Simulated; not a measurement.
# Ni4Pr2, r2SCAN: a self-consistent calculation at fixed positions

Program: an electronic-structure code (development build), plane waves with its own PAW datasets. The cell is strained, with displaced atoms. It was generated, and needn't be a real material.

## Input

Lengths are in Å, energies in eV and positions fractional. Keys for the starting density, mixing and convergence are left out.

```yaml
crystal:
  lattice:
    - [-0.003566, 3.647708, 3.708698]
    - [3.690516, 0.003292, 3.70184]
    - [3.685632, 3.635966, 0.008176]
  atoms:
    - { symbol: Ni, position: [0.63133, 0.641265, 0.61774] }
    - { symbol: Ni, position: [0.128127, 0.639165, 0.638312] }
    - { symbol: Ni, position: [0.626986, 0.619123, 0.131039] }
    - { symbol: Ni, position: [0.616978, 0.125924, 0.644575] }
    - { symbol: Pr, position: [0.980995, 0.003159, 0.997131] }
    - { symbol: Pr, position: [0.252317, 0.252786, 0.234998] }
kpoints:
  mp_grid: { grid: [4, 4, 4], shift: [0.0, 0.0, 0.5] }
magnetization:
  spin_polarized: false
scf:
  occupations: { method: gaussian, width: 0.2533 }
  lower_state_search: standard
hamiltonian:
  pseudopotentials: { kind: paw }
  xc: r2scan
basis:
  ecutwfc: 500
```

## Result

- Free energy: -37277.8798 eV per cell, -6212.9800 eV per atom (its zero depends on the PAW datasets)
- Energy extrapolated to zero smearing: -37277.5728 eV per cell
- Valence electrons: 98
- k-points at the start of the run: 32
- Spin: not polarised

Electrons near each atom are the smooth valence density's integral over a sphere (radii in Å: Ni 1.38, Pr 1.40). The spheres may overlap, only waves up to 11 Å⁻¹ are summed, and the values aren't ionic charges.

| Atom | Electrons |
|---|---|
| Ni 1 | 17.65 |
| Ni 2 | 17.65 |
| Ni 3 | 17.65 |
| Ni 4 | 17.66 |
| Pr 5 | 10.59 |
| Pr 6 | 10.59 |

Long-wave Fourier components of the smooth valence density, as its integral over the cell times exp(-iG·r), in electrons:

| h k l | d, Å | Re | Im |
|---|---|---|---|
| 1 0 0 | 4.254 | -14.1 | 14.6 |
| 1 1 1 | 4.249 | -16.2 | -10.6 |
| 0 1 0 | 4.244 | -12.2 | 15.1 |
| 0 0 1 | 4.236 | -11.5 | 15.2 |
| 1 1 0 | 3.701 | -0.83 | 1.02 |
| 0 1 1 | 3.690 | -1.45 | -0.45 |
| 1 0 1 | 3.640 | 1.25 | 0.36 |
| 1 2 1 | 2.614 | 8.59 | 0.99 |
| 1 0 -1 | 2.613 | 8.54 | -0.07 |
| 2 1 1 | 2.601 | 9.00 | 4.94 |
| 1 -1 0 | 2.594 | 8.65 | -0.81 |
| 0 1 -1 | 2.590 | 8.65 | -5.01 |
| 1 1 2 | 2.588 | 7.89 | -3.42 |
| 2 1 0 | 2.231 | 22.4 | 16.7 |

This state isn't known to be the ground state.
